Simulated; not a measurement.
# Se4Nb2Na2, r2SCAN with spin-orbit coupling: a self-consistent calculation at fixed positions

Program: an electronic-structure code (development build), plane waves with its own PAW datasets. The cell is strained, with displaced atoms. It was generated, and needn't be a real material.

## Input

Lengths are in Å, energies in eV and positions fractional. Keys for the starting density, mixing and convergence are left out.

```yaml
crystal:
  lattice:
    - [1.749873, 2.946689, -0.002073]
    - [-1.747261, 2.945181, 0.06681]
    - [-0.304501, 0.165224, 15.372971]
  atoms:
    - { symbol: Se, position: [0.290111, 0.364614, 0.131563] }
    - { symbol: Se, position: [0.684976, 0.686224, 0.644272] }
    - { symbol: Se, position: [0.304404, 0.315123, 0.350692] }
    - { symbol: Se, position: [0.737271, 0.646111, 0.848298] }
    - { symbol: Nb, position: [0.990792, 0.969791, 0.243992], spin: 1, spin_axis: [-0.0198, 0.01074, 0.99975] }
    - { symbol: Nb, position: [0.974459, 0.000952, 0.761588], spin: 1, spin_axis: [-0.0198, 0.01074, 0.99975] }
    - { symbol: Na, position: [0.977457, 0.018831, 0.9903] }
    - { symbol: Na, position: [0.085205, 0.959102, 0.506672] }
kpoints:
  mp_grid: { grid: [6, 6, 2], shift: [0.0, 0.0, 0.0] }
magnetization:
  noncollinear: true
  spin_orbit: true
scf:
  occupations: { method: fermi_dirac }
hamiltonian:
  pseudopotentials: { kind: paw_fr }
  xc: r2scan
basis:
  ecutwfc: 500
```

## Result

- Free energy: -34000.2110 eV per cell, -4250.0264 eV per atom (its zero depends on the PAW datasets)
- Energy extrapolated to zero smearing: -34000.2018 eV per cell
- Valence electrons: 108
- k-points at the start of the run: 72
- Spin: spinor wavefunctions, with every site's spin moment under 0.01 μB

Electrons near each atom are the smooth valence density's integral over a sphere (radii in Å: Se 1.40, Nb 1.40, Na 1.40). The spheres may overlap, only waves up to 11 Å⁻¹ are summed, and the values aren't ionic charges.

| Atom | Electrons |
|---|---|
| Se 1 | 15.25 |
| Se 2 | 15.22 |
| Se 3 | 15.29 |
| Se 4 | 15.73 |
| Nb 5 | 11.40 |
| Nb 6 | 11.76 |
| Na 7 | 8.32 |
| Na 8 | 8.30 |

Long-wave Fourier components of the smooth valence density, as the integral over the cell of the density times exp(-iG·r), in electrons:

| h k l | d, Å | Re | Im |
|---|---|---|---|
| 0 0 1 | 15.361 | 2.15 | 1.82 |
| 0 0 2 | 7.681 | -20.7 | 0.05 |
| 0 0 3 | 5.120 | -1.83 | -0.88 |
| 0 0 4 | 3.840 | -12.9 | -7.73 |
| 0 0 5 | 3.072 | 0.41 | 1.45 |
| 1 0 0 | 3.008 | 14.2 | -0.91 |
| 0 1 0 | 3.004 | 4.02 | 2.69 |
| 0 1 1 | 2.973 | -30.3 | -2.34 |
| 1 0 -1 | 2.965 | 37.3 | 2.08 |
| 1 1 0 | 2.945 | -3.54 | 2.20 |
| 1 0 1 | 2.939 | -28.9 | 4.92 |
| 0 1 -1 | 2.923 | 24.7 | -4.05 |
| 1 1 1 | 2.904 | 26.4 | 3.61 |
| 1 1 -1 | 2.881 | -23.3 | 5.12 |

This state isn't known to be the ground state.
